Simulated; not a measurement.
# AgCd4Au2, r2SCAN: a self-consistent calculation at fixed positions

Program: an electronic-structure code (development build), plane waves with its own PAW datasets. The cell is a crystal's, with a point defect. It was generated, and needn't be a real material.

## Input

Lengths are in Å, energies in eV and positions fractional. Keys for the starting density, mixing and convergence are left out.

```yaml
crystal:
  lattice:
    - [-3.269347, -0.085669, 3.225134]
    - [3.24182, 0.005698, 3.197607]
    - [0.091367, 6.361856, -0.079971]
  atoms:
    - { symbol: Ag, position: [0.977652, 0.996397, 0.986157] }
    - { symbol: Cd, position: [0.994673, 0.480817, 0.25151] }
    - { symbol: Cd, position: [0.518795, 0.96738, 0.761506] }
    - { symbol: Cd, position: [0.996208, 0.494446, 0.758656] }
    - { symbol: Cd, position: [0.49804, 0.97767, 0.245323] }
    - { symbol: Au, position: [0.010343, 0.993794, 0.47688] }
    - { symbol: Au, position: [0.498055, 0.505991, 0.013729] }
kpoints:
  mp_grid: { grid: [4, 4, 3], shift: [0.0, 0.5, 0.5] }
magnetization:
  spin_polarized: false
scf:
  occupations: { method: fermi_dirac }
  lower_state_search: "off"
hamiltonian:
  pseudopotentials: { kind: paw }
  xc: r2scan
basis:
  ecutwfc: 500
```

## Result

- Free energy: -67003.9202 eV per cell, -9571.9886 eV per atom (its zero depends on the PAW datasets)
- Energy extrapolated to zero smearing: -67003.8832 eV per cell
- Valence electrons: 137
- k-points at the start of the run: 24
- Spin: not polarised

Electrons near each atom are the smooth valence density's integral over a sphere (radii in Å: Ag 1.40, Cd 1.40, Au 1.40). The spheres may overlap, only waves up to 11 Å⁻¹ are summed, and the values aren't ionic charges.

| Atom | Electrons |
|---|---|
| Ag 1 | 18.29 |
| Cd 2 | 18.92 |
| Cd 3 | 18.89 |
| Cd 4 | 18.85 |
| Cd 5 | 18.93 |
| Au 6 | 17.99 |
| Au 7 | 18.07 |

Long-wave Fourier components of the smooth valence density, as its integral over the cell times exp(-iG·r), in electrons:

| h k l | d, Å | Re | Im |
|---|---|---|---|
| 0 0 1 | 6.359 | 19.8 | -2.49 |
| 1 0 0 | 4.590 | 15.7 | 3.73 |
| 0 1 0 | 4.553 | 15.3 | 4.63 |
| 1 0 -1 | 3.790 | -11.9 | 2.34 |
| 0 1 1 | 3.706 | -14.2 | 0.77 |
| 0 1 -1 | 3.698 | -9.88 | 0.42 |
| 1 0 1 | 3.657 | -15.9 | 3.42 |
| 1 -1 0 | 3.255 | -17.5 | 8.62 |
| 1 1 0 | 3.211 | -17.9 | -4.82 |
| 0 0 2 | 3.179 | -18.7 | 6.71 |
| 1 -1 -1 | 2.931 | 12.2 | 4.58 |
| 1 1 -1 | 2.895 | 12.6 | 3.57 |
| 1 -1 1 | 2.865 | 8.57 | 2.56 |
| 1 1 1 | 2.838 | 7.72 | 0.07 |

This state isn't known to be the ground state.
